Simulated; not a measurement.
# K2Yb2Si2S8, PBE: a self-consistent calculation at fixed positions

Program: an electronic-structure code (development build), plane waves with its own PAW datasets. The cell is disordered. It was generated, and needn't be a real material.

## Input

Lengths are in Å, energies in eV and positions fractional. Keys for the starting density, mixing and convergence are left out.

```yaml
crystal:
  lattice:
    - [6.069963, 0.449836, -0.498932]
    - [0.034756, 7.292845, -0.103052]
    - [1.177332, 1.360124, 8.08955]
  atoms:
    - { symbol: K, position: [0.465814, 0.272132, 0.9929] }
    - { symbol: K, position: [0.428819, 0.437593, 0.436317] }
    - { symbol: Yb, position: [0.998962, 0.156936, 0.768817] }
    - { symbol: Yb, position: [0.823903, 0.640902, 0.783488] }
    - { symbol: Si, position: [0.888919, 0.764141, 0.120544] }
    - { symbol: Si, position: [0.127461, 0.807415, 0.488496] }
    - { symbol: S, position: [0.419237, 0.918784, 0.26243] }
    - { symbol: S, position: [0.499921, 0.670289, 0.084523] }
    - { symbol: S, position: [0.805063, 0.10473, 0.449109] }
    - { symbol: S, position: [0.414743, 0.903351, 0.843448] }
    - { symbol: S, position: [0.04028, 0.058197, 0.193059] }
    - { symbol: S, position: [0.425129, 0.007162, 0.54411] }
    - { symbol: S, position: [0.73835, 0.769978, 0.419904] }
    - { symbol: S, position: [0.985589, 0.409696, 0.168828] }
kpoints:
  mp_grid: { grid: [3, 3, 3], shift: [0.0, 0.5, 0.0] }
magnetization:
  spin_polarized: false
scf:
  occupations: { method: fermi_dirac }
  lower_state_search: "off"
hamiltonian:
  pseudopotentials: { kind: paw }
  xc: pbe
basis:
  ecutwfc: 420
```

## Result

- Free energy: -39153.2996 eV per cell, -2796.6643 eV per atom (its zero depends on the PAW datasets)
- Energy extrapolated to zero smearing: -39153.1048 eV per cell
- Valence electrons: 122
- k-points at the start of the run: 14
- Spin: not polarised

Electrons near each atom are the smooth valence density's integral over a sphere (radii in Å: K 1.40, Yb 1.40, Si 1.40, S 1.32). The spheres may overlap, only waves up to 11 Å⁻¹ are summed, and the values aren't ionic charges.

| Atom | Electrons |
|---|---|
| K 1 | 7.85 |
| K 2 | 7.85 |
| Yb 3 | 21.91 |
| Yb 4 | 21.93 |
| Si 5 | 2.91 |
| Si 6 | 2.95 |
| S 7 | 5.17 |
| S 8 | 5.20 |
| S 9 | 5.14 |
| S 10 | 5.17 |
| S 11 | 5.17 |
| S 12 | 5.24 |
| S 13 | 5.27 |
| S 14 | 5.11 |

Long-wave Fourier components of the smooth valence density, as its integral over the cell times exp(-iG·r), in electrons:

| h k l | d, Å | Re | Im |
|---|---|---|---|
| 0 0 1 | 8.176 | 3.83 | 22.6 |
| 0 1 0 | 7.193 | 7.91 | 1.21 |
| 1 0 0 | 6.076 | 14.3 | 15.8 |
| 0 1 1 | 5.840 | -3.91 | -1.29 |
| 0 1 -1 | 5.047 | -7.92 | -2.43 |
| 1 0 1 | 5.029 | -11.3 | 24.1 |
| 1 1 0 | 4.809 | -10.2 | -22.4 |
| 1 0 -1 | 4.737 | 18.4 | -22.4 |
| 1 -1 0 | 4.490 | 21.4 | -1.87 |
| 1 1 1 | 4.440 | 12.1 | -17.5 |
| 0 0 2 | 4.088 | -22.8 | 14.1 |
| 1 -1 -1 | 4.013 | -4.43 | -16.7 |
| 1 1 -1 | 3.902 | -22.6 | 1.87 |
| 1 -1 1 | 3.863 | 7.17 | 5.92 |

This state isn't known to be the ground state.
